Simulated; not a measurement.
# Cr2O6Ca2, r2SCAN: a self-consistent calculation at fixed positions

Program: an electronic-structure code (development build), plane waves with its own PAW datasets. The cell is a known structure type with other elements put in, at an estimated volume. It was generated, and needn't be a real material.

## Input

Lengths are in Å, energies in eV and positions fractional. Keys for the starting density, mixing and convergence are left out.

```yaml
crystal:
  lattice:
    - [0.0, 3.86224959, 3.86224959]
    - [3.86224959, 0.0, 3.86224959]
    - [3.86224959, 3.86224959, 0.0]
  atoms:
    - { symbol: Cr, position: [0.0, 0.0, 0.0], spin: 2.0 }
    - { symbol: Cr, position: [0.5, 0.5, 0.5], spin: -2.0 }
    - { symbol: O, position: [0.75, 0.25, 0.25] }
    - { symbol: O, position: [0.25, 0.75, 0.75] }
    - { symbol: O, position: [0.25, 0.75, 0.25] }
    - { symbol: O, position: [0.75, 0.25, 0.75] }
    - { symbol: O, position: [0.25, 0.25, 0.75] }
    - { symbol: O, position: [0.75, 0.75, 0.25] }
    - { symbol: Ca, position: [0.25, 0.25, 0.25] }
    - { symbol: Ca, position: [0.75, 0.75, 0.75] }
kpoints:
  mp_grid: { grid: [4, 4, 4], shift: [0.0, 0.0, 0.0] }
magnetization:
  spin_polarized: true
scf:
  occupations: { method: fermi_dirac }
hamiltonian:
  pseudopotentials: { kind: paw }
  xc: r2scan
basis:
  ecutwfc: 500
```

## Result

- Free energy: -13830.6200 eV per cell, -1383.0620 eV per atom (its zero depends on the PAW datasets)
- Energy extrapolated to zero smearing: -13830.5111 eV per cell
- Valence electrons: 84
- k-points at the start of the run: 8
- Spin: collinear
- Total spin moment of the cell: about 0.0 μB

Electrons near each atom are the smooth valence density's integral over a sphere (radii in Å: Cr 1.40, O 0.95, Ca 1.40). The spheres may overlap, only waves up to 11 Å⁻¹ are summed, and the values aren't ionic charges. The spin moments are the program's own, from other spheres that don't overlap.

| Atom | Electrons | Spin moment, μB |
|---|---|---|
| Cr 1 | 14.41 | 1.71 |
| Cr 2 | 14.41 | -1.71 |
| O 3 | 5.72 | 0.00 |
| O 4 | 5.72 | 0.00 |
| O 5 | 5.72 | 0.00 |
| O 6 | 5.72 | 0.00 |
| O 7 | 5.72 | 0.00 |
| O 8 | 5.72 | 0.00 |
| Ca 9 | 8.30 | 0.00 |
| Ca 10 | 8.30 | 0.00 |

Long-wave Fourier components of the smooth valence density, as the integral over the cell of the density times exp(-iG·r), in electrons:

| h k l | d, Å | Re | Im |
|---|---|---|---|
| 0 1 1 | 3.862 | 17.9 | 0.00 |
| 1 0 1 | 3.862 | 17.9 | 0.00 |
| 1 1 0 | 3.862 | 17.9 | 0.00 |
| 1 2 1 | 2.731 | 19.0 | 0.00 |
| 2 1 1 | 2.731 | 19.0 | 0.00 |
| 0 1 -1 | 2.731 | 19.0 | 0.00 |
| 1 0 -1 | 2.731 | 19.0 | 0.00 |
| 1 1 2 | 2.731 | 19.0 | 0.00 |
| 1 -1 0 | 2.731 | 19.0 | 0.00 |
| 0 0 2 | 2.230 | -14.6 | 0.00 |
| 0 2 0 | 2.230 | -14.6 | 0.00 |
| 2 0 0 | 2.230 | -14.6 | 0.00 |
| 2 2 2 | 2.230 | -14.6 | 0.00 |
| 0 2 2 | 1.931 | 36.5 | 0.00 |

This state isn't known to be the ground state.
